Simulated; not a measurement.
# O12Ti4B4, a composed functional: a self-consistent calculation at fixed positions

Program: an electronic-structure code (development build), plane waves with its own PAW datasets. The cell is disordered. It was generated, and needn't be a real material.

## Input

Lengths are in Å, energies in eV and positions fractional. Keys for the starting density, mixing and convergence are left out.

```yaml
crystal:
  lattice:
    - [5.852401, 0.643625, 0.17443]
    - [1.284491, 6.765281, -0.102223]
    - [1.645921, -0.222963, 5.34555]
  atoms:
    - { symbol: O, position: [0.407187, 0.517455, 0.183397] }
    - { symbol: O, position: [0.692541, 0.040009, 0.136259] }
    - { symbol: O, position: [0.455279, 0.482714, 0.621761] }
    - { symbol: O, position: [0.89951, 0.541531, 0.430609] }
    - { symbol: O, position: [0.766468, 0.918093, 0.385404] }
    - { symbol: O, position: [0.036971, 0.707851, 0.239153] }
    - { symbol: O, position: [0.985506, 0.081784, 0.98955] }
    - { symbol: O, position: [0.015669, 0.880996, 0.504917] }
    - { symbol: O, position: [0.940793, 0.796498, 0.978624] }
    - { symbol: O, position: [0.934074, 0.097418, 0.316063] }
    - { symbol: O, position: [0.270126, 0.663925, 0.481358] }
    - { symbol: O, position: [0.672624, 0.314196, 0.3362] }
    - { symbol: Ti, position: [0.864379, 0.491166, 0.86118] }
    - { symbol: Ti, position: [0.398321, 0.858207, 0.07355] }
    - { symbol: Ti, position: [0.247132, 0.100437, 0.57102] }
    - { symbol: Ti, position: [0.65882, 0.159923, 0.746439] }
    - { symbol: B, position: [0.167422, 0.238333, 0.170444] }
    - { symbol: B, position: [0.620513, 0.597505, 0.318286] }
    - { symbol: B, position: [0.577998, 0.778983, 0.608983] }
    - { symbol: B, position: [0.263871, 0.454331, 0.953644] }
kpoints:
  mp_grid: { grid: [4, 3, 4], shift: [0.5, 0.5, 0.5] }
magnetization:
  spin_polarized: false
scf:
  occupations: { method: fermi_dirac }
  lower_state_search: "off"
hamiltonian:
  pseudopotentials: { kind: paw }
  xc: { exchange: r2scan, correlation: pbesol }
basis:
  ecutwfc: 500
```

## Result

- Free energy: -17444.4512 eV per cell, -872.2226 eV per atom (its zero depends on the PAW datasets)
- Energy extrapolated to zero smearing: -17444.2206 eV per cell
- Valence electrons: 132
- k-points at the start of the run: 24
- Spin: not polarised

Electrons near each atom are the smooth valence density's integral over a sphere (radii in Å: O 0.95, Ti 1.40, B 1.15). The spheres may overlap, only waves up to 11 Å⁻¹ are summed, and the values aren't ionic charges.

| Atom | Electrons |
|---|---|
| O 1 | 5.56 |
| O 2 | 5.46 |
| O 3 | 5.54 |
| O 4 | 5.51 |
| O 5 | 5.57 |
| O 6 | 5.44 |
| O 7 | 5.52 |
| O 8 | 5.53 |
| O 9 | 5.40 |
| O 10 | 5.55 |
| O 11 | 5.49 |
| O 12 | 5.48 |
| Ti 13 | 10.49 |
| Ti 14 | 10.50 |
| Ti 15 | 10.51 |
| Ti 16 | 10.54 |
| B 17 | 2.35 |
| B 18 | 2.67 |
| B 19 | 2.49 |
| B 20 | 2.45 |

Long-wave Fourier components of the smooth valence density, as its integral over the cell times exp(-iG·r), in electrons:

| h k l | d, Å | Re | Im |
|---|---|---|---|
| 0 1 0 | 6.553 | 8.82 | 4.30 |
| 1 0 0 | 5.318 | 6.79 | 9.76 |
| 0 0 1 | 5.284 | -5.02 | -10.0 |
| 1 1 0 | 4.939 | 14.8 | 6.61 |
| 1 0 1 | 4.579 | -0.25 | 0.81 |
| 0 1 -1 | 4.331 | -10.4 | 6.35 |
| 1 1 1 | 4.113 | 0.44 | -11.6 |
| 0 1 1 | 3.926 | 12.7 | -0.87 |
| 1 -1 0 | 3.620 | -3.87 | -4.47 |
| 1 -1 1 | 3.474 | 0.73 | 3.83 |
| 0 2 0 | 3.277 | 14.3 | -10.9 |
| 1 2 0 | 3.275 | -2.10 | -1.01 |
| 1 1 -1 | 3.252 | -9.71 | 3.87 |
| 1 0 -1 | 3.250 | 1.07 | 7.70 |

This state isn't known to be the ground state.
